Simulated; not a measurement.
# NTm3Nd, a composed functional: a self-consistent calculation at fixed positions

Program: an electronic-structure code (development build), plane waves with its own PAW datasets. The cell is a known structure type with other elements put in, then strained and with its atoms displaced. It was generated, and needn't be a real material.

## Input

Lengths are in Å, energies in eV and positions fractional. Keys for the starting density, mixing and convergence are left out.

```yaml
crystal:
  lattice:
    - [4.76653, 0.000537, 0.001963]
    - [0.000537, 4.774634, 0.002268]
    - [0.001963, 0.002268, 4.764385]
  atoms:
    - { symbol: "N", position: [0.516721, 0.470892, 0.523042] }
    - { symbol: Tm, position: [0.480018, 0.469176, 0.959129] }
    - { symbol: Tm, position: [0.022497, 0.447477, 0.476566] }
    - { symbol: Tm, position: [0.479381, 0.986523, 0.497631] }
    - { symbol: Nd, position: [0.022326, 0.011724, 0.991125] }
kpoints:
  mp_grid: { grid: [4, 4, 4], shift: [0.5, 0.5, 0.5] }
magnetization:
  spin_polarized: false
scf:
  occupations: { method: fermi_dirac, width: 0.0412 }
  lower_state_search: standard
hamiltonian:
  pseudopotentials: { kind: paw }
  xc: { exchange: r2scan, correlation: pbe }
basis:
  ecutwfc: 500
```

## Result

- Free energy: -46486.4281 eV per cell, -9297.2856 eV per atom (its zero depends on the PAW datasets)
- Energy extrapolated to zero smearing: -46486.3167 eV per cell
- Valence electrons: 88
- k-points at the start of the run: 32
- Spin: not polarised

Electrons near each atom are the smooth valence density's integral over a sphere (radii in Å: N 1.02, Tm 1.40, Nd 1.40). The spheres may overlap, only waves up to 11 Å⁻¹ are summed, and the values aren't ionic charges.

| Atom | Electrons |
|---|---|
| N 1 | 4.93 |
| Tm 2 | 21.20 |
| Tm 3 | 21.08 |
| Tm 4 | 21.07 |
| Nd 5 | 11.74 |

Long-wave Fourier components of the smooth valence density, as its integral over the cell times exp(-iG·r), in electrons:

| h k l | d, Å | Re | Im |
|---|---|---|---|
| 0 1 0 | 4.775 | -12.3 | -9.92 |
| 1 0 0 | 4.766 | -13.7 | -8.63 |
| 0 0 1 | 4.764 | -14.1 | 3.02 |
| 0 1 1 | 3.374 | -5.65 | -1.30 |
| 1 1 0 | 3.374 | -5.90 | -2.74 |
| 1 -1 0 | 3.373 | -3.87 | 4.13 |
| 1 0 1 | 3.371 | -4.63 | -5.56 |
| 0 1 -1 | 3.371 | -6.01 | 3.24 |
| 1 0 -1 | 3.368 | -4.98 | 7.61 |
| 1 1 1 | 2.755 | 43.5 | 15.8 |
| 1 -1 -1 | 2.753 | 43.7 | -13.2 |
| 1 -1 1 | 2.753 | 46.5 | 0.28 |
| 1 1 -1 | 2.752 | 46.8 | 2.27 |
| 0 2 0 | 2.387 | 44.0 | 16.1 |

This state isn't known to be the ground state.
